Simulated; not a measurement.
# Mn6Sn6Au, a composed functional: a self-consistent calculation at fixed positions

Program: an electronic-structure code (development build), plane waves with its own PAW datasets. The cell is a known structure type with other elements put in, then strained and with its atoms displaced. It was generated, and needn't be a real material.

## Input

Lengths are in Å, energies in eV and positions fractional. Keys for the starting density, mixing and convergence are left out.

```yaml
crystal:
  lattice:
    - [2.789141, 4.844191, -0.000659]
    - [-2.81915, 4.861516, 0.004606]
    - [-0.008298, 0.003591, 8.845726]
  atoms:
    - { symbol: Mn, position: [0.54335, 0.470278, 0.254137] }
    - { symbol: Mn, position: [0.508298, 0.009256, 0.24516] }
    - { symbol: Mn, position: [0.971857, 0.489625, 0.236754] }
    - { symbol: Mn, position: [0.964196, 0.482635, 0.745897] }
    - { symbol: Mn, position: [0.484484, 0.005393, 0.770686] }
    - { symbol: Mn, position: [0.483469, 0.473319, 0.72684] }
    - { symbol: Sn, position: [0.344261, 0.282117, 0.513484] }
    - { symbol: Sn, position: [0.678781, 0.627257, 0.534865] }
    - { symbol: Au, position: [0.056232, 0.962678, 0.500253] }
    - { symbol: Sn, position: [0.982421, 0.004822, 0.168542] }
    - { symbol: Sn, position: [0.013312, 0.015751, 0.832171] }
    - { symbol: Sn, position: [0.33507, 0.315589, 0.982567] }
    - { symbol: Sn, position: [0.689241, 0.679819, 0.974466] }
kpoints:
  mp_grid: { grid: [4, 4, 2], shift: [0.0, 0.0, 0.5] }
magnetization:
  spin_polarized: false
scf:
  occupations: { method: fermi_dirac }
  lower_state_search: "off"
hamiltonian:
  pseudopotentials: { kind: paw }
  xc: { exchange: { pbe: 0.37, b88: 0.63 }, correlation: pbe }
basis:
  ecutwfc: 420
```

## Result

- Free energy: -72807.8765 eV per cell, -5600.6059 eV per atom (its zero depends on the PAW datasets)
- Energy extrapolated to zero smearing: -72807.4645 eV per cell
- Valence electrons: 193
- k-points at the start of the run: 16
- Spin: not polarised

Electrons near each atom are the smooth valence density's integral over a sphere (radii in Å: Mn 1.40, Sn 1.40, Au 1.40). The spheres may overlap, only waves up to 11 Å⁻¹ are summed, and the values aren't ionic charges.

| Atom | Electrons |
|---|---|
| Mn 1 | 14.34 |
| Mn 2 | 14.34 |
| Mn 3 | 14.38 |
| Mn 4 | 14.85 |
| Mn 5 | 14.84 |
| Mn 6 | 14.67 |
| Sn 7 | 12.40 |
| Sn 8 | 12.52 |
| Au 9 | 17.70 |
| Sn 10 | 12.31 |
| Sn 11 | 12.31 |
| Sn 12 | 12.43 |
| Sn 13 | 12.48 |

Long-wave Fourier components of the smooth valence density, as its integral over the cell times exp(-iG·r), in electrons:

| h k l | d, Å | Re | Im |
|---|---|---|---|
| 0 0 1 | 8.846 | -4.34 | 7.23 |
| 0 1 0 | 4.869 | -7.08 | -8.83 |
| 1 1 0 | 4.853 | -13.2 | -8.98 |
| 1 0 0 | 4.843 | -9.70 | 3.16 |
| 0 0 2 | 4.423 | -29.5 | -3.87 |
| 0 1 1 | 4.269 | -0.80 | -4.17 |
| 0 1 -1 | 4.262 | 0.44 | 1.82 |
| 1 1 1 | 4.256 | -8.53 | -0.03 |
| 1 1 -1 | 4.253 | -14.6 | 7.10 |
| 1 0 -1 | 4.250 | -7.55 | 8.26 |
| 1 0 1 | 4.246 | 3.92 | 2.49 |
| 0 1 2 | 3.277 | 10.8 | 15.3 |
| 0 1 -2 | 3.271 | 9.90 | -0.93 |
| 1 1 2 | 3.270 | 6.07 | -0.84 |

This state isn't known to be the ground state.
